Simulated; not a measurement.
# F10Sc4Mn2, PBE: a self-consistent calculation at fixed positions

Program: an electronic-structure code (development build), plane waves with its own PAW datasets. The cell is a known structure type with other elements put in, then strained and with its atoms displaced. It was generated, and needn't be a real material.

## Input

Lengths are in Å, energies in eV and positions fractional. Keys for the starting density, mixing and convergence are left out.

```yaml
crystal:
  lattice:
    - [-0.040118, 5.216642, 0.024771]
    - [5.48713, -2.648926, -0.00674]
    - [3.04659, -0.057024, -7.175187]
  atoms:
    - { symbol: F, position: [0.247105, 0.027311, 0.740562] }
    - { symbol: F, position: [0.807385, 0.986967, 0.296004] }
    - { symbol: F, position: [0.029656, 0.370966, 0.842304] }
    - { symbol: F, position: [0.660142, 0.620444, 0.671646] }
    - { symbol: F, position: [0.956625, 0.569189, 0.14176] }
    - { symbol: F, position: [0.294471, 0.345313, 0.3553] }
    - { symbol: Sc, position: [0.643538, 0.298052, 0.722901] }
    - { symbol: Sc, position: [0.373042, 0.7169, 0.753008] }
    - { symbol: Sc, position: [0.387391, 0.725489, 0.250252] }
    - { symbol: Sc, position: [0.625145, 0.234856, 0.249523] }
    - { symbol: Mn, position: [0.020663, 0.04953, 0.996907] }
    - { symbol: Mn, position: [0.025261, 0.993236, 0.482877] }
    - { symbol: F, position: [0.338498, 0.201618, 0.994104] }
    - { symbol: F, position: [0.222523, 0.81183, 0.455738] }
    - { symbol: F, position: [0.618752, 0.872294, 0.954392] }
    - { symbol: F, position: [0.77766, 0.175698, 0.547417] }
kpoints:
  mp_grid: { grid: [4, 4, 3], shift: [0.5, 0.5, 0.5] }
magnetization:
  spin_polarized: false
scf:
  occupations: { method: fermi_dirac }
  lower_state_search: "off"
hamiltonian:
  pseudopotentials: { kind: paw }
  xc: pbe
basis:
  ecutwfc: 420
```

## Result

- Free energy: -24426.9189 eV per cell, -1526.6824 eV per atom (its zero depends on the PAW datasets)
- Energy extrapolated to zero smearing: -24426.6224 eV per cell
- Valence electrons: 144
- k-points at the start of the run: 24
- Spin: not polarised

Electrons near each atom are the smooth valence density's integral over a sphere (radii in Å: F 0.96, Sc 1.40, Mn 1.40). The spheres may overlap, only waves up to 11 Å⁻¹ are summed, and the values aren't ionic charges.

| Atom | Electrons |
|---|---|
| F 1 | 6.75 |
| F 2 | 6.81 |
| F 3 | 6.82 |
| F 4 | 6.83 |
| F 5 | 6.74 |
| F 6 | 6.80 |
| Sc 7 | 10.34 |
| Sc 8 | 9.91 |
| Sc 9 | 9.82 |
| Sc 10 | 9.98 |
| Mn 11 | 16.61 |
| Mn 12 | 15.36 |
| F 13 | 7.06 |
| F 14 | 6.77 |
| F 15 | 6.74 |
| F 16 | 6.73 |

Long-wave Fourier components of the smooth valence density, as its integral over the cell times exp(-iG·r), in electrons:

| h k l | d, Å | Re | Im |
|---|---|---|---|
| 0 0 1 | 7.178 | -2.74 | 2.02 |
| 0 1 1 | 5.178 | -1.32 | -8.42 |
| 0 1 0 | 5.034 | 26.5 | -7.96 |
| 1 -1 0 | 4.651 | 5.98 | 4.58 |
| 1 0 0 | 4.612 | 5.65 | -4.18 |
| 1 -1 -1 | 4.290 | -2.22 | 4.76 |
| 1 0 1 | 4.221 | 0.42 | -5.86 |
| 0 1 2 | 3.677 | 34.4 | 5.21 |
| 1 0 -1 | 3.611 | 0.14 | 2.62 |
| 1 -1 1 | 3.605 | 6.35 | 5.72 |
| 0 0 2 | 3.589 | -4.37 | 7.01 |
| 0 1 -1 | 3.526 | -3.98 | -1.15 |
| 1 -1 -2 | 3.142 | 42.0 | -8.07 |
| 1 0 2 | 3.099 | 45.6 | -1.98 |

This state isn't known to be the ground state.
